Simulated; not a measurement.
# Sr2Zn4, HSE06: a self-consistent calculation at fixed positions

Program: an electronic-structure code (development build), plane waves with its own PAW datasets. The cell is strained, with displaced atoms. It was generated, and needn't be a real material.

## Input

Lengths are in Å, energies in eV and positions fractional. Keys for the starting density, mixing and convergence are left out.

```yaml
crystal:
  lattice:
    - [-2.429902, 3.937492, 3.826188]
    - [4.893704, -0.007747, 0.02844]
    - [2.417265, 3.790307, -3.687196]
  atoms:
    - { symbol: Sr, position: [0.296496, 0.041426, 0.204551] }
    - { symbol: Sr, position: [0.665032, 0.913626, 0.788107] }
    - { symbol: Zn, position: [0.302919, 0.344373, 0.530985] }
    - { symbol: Zn, position: [0.917093, 0.325796, 0.245925] }
    - { symbol: Zn, position: [0.748751, 0.682891, 0.390231] }
    - { symbol: Zn, position: [0.076783, 0.65054, 0.781737] }
kpoints:
  mp_grid: { grid: [2, 3, 2], shift: [0, 0, 0] }
magnetization:
  spin_polarized: false
scf:
  occupations: { method: cold, width: 0.0728 }
hamiltonian:
  pseudopotentials: { kind: paw }
  xc: hse06
basis:
  ecutwfc: 420
```

## Result

The hybrid ran on the mesh above. Its free energy and density were then corrected to a 4×4×4 mesh, by adding the change that a PBE run showed between the two meshes.

- Free energy: -20370.1278 eV per cell, -3395.0213 eV per atom (its zero depends on the PAW datasets)
- Valence electrons: 68
- k-points at the start of the run: 8
- Spin: not polarised

Electrons near each atom are the smooth valence density's integral over a sphere (radii in Å: Sr 1.40, Zn 1.40). The spheres may overlap, only waves up to 11 Å⁻¹ are summed, and the values aren't ionic charges.

| Atom | Electrons |
|---|---|
| Sr 1 | 8.08 |
| Sr 2 | 8.05 |
| Zn 3 | 11.21 |
| Zn 4 | 11.23 |
| Zn 5 | 11.23 |
| Zn 6 | 11.13 |

Long-wave Fourier components of the smooth valence density, as its integral over the cell times exp(-iG·r), in electrons:

| h k l | d, Å | Re | Im |
|---|---|---|---|
| 1 0 0 | 5.496 | 9.15 | 0.20 |
| 0 0 1 | 5.299 | -12.4 | -4.84 |
| 1 -1 0 | 4.140 | 1.25 | -0.48 |
| 0 1 0 | 4.127 | -8.35 | 1.68 |
| 0 1 1 | 4.127 | -3.73 | 2.52 |
| 1 -1 -1 | 4.082 | -12.8 | 3.56 |
| 1 0 1 | 3.862 | 10.4 | -1.51 |
| 1 0 -1 | 3.769 | -2.76 | 2.19 |
| 1 1 1 | 2.844 | -16.2 | -2.17 |
| 2 -1 0 | 2.838 | -21.5 | -0.81 |
| 1 1 0 | 2.825 | -19.1 | 1.44 |
| 2 -1 -1 | 2.800 | -15.6 | 3.82 |
| 1 -1 1 | 2.796 | -17.7 | -3.69 |
| 0 1 -1 | 2.774 | 18.6 | 2.30 |

This state isn't known to be the ground state.
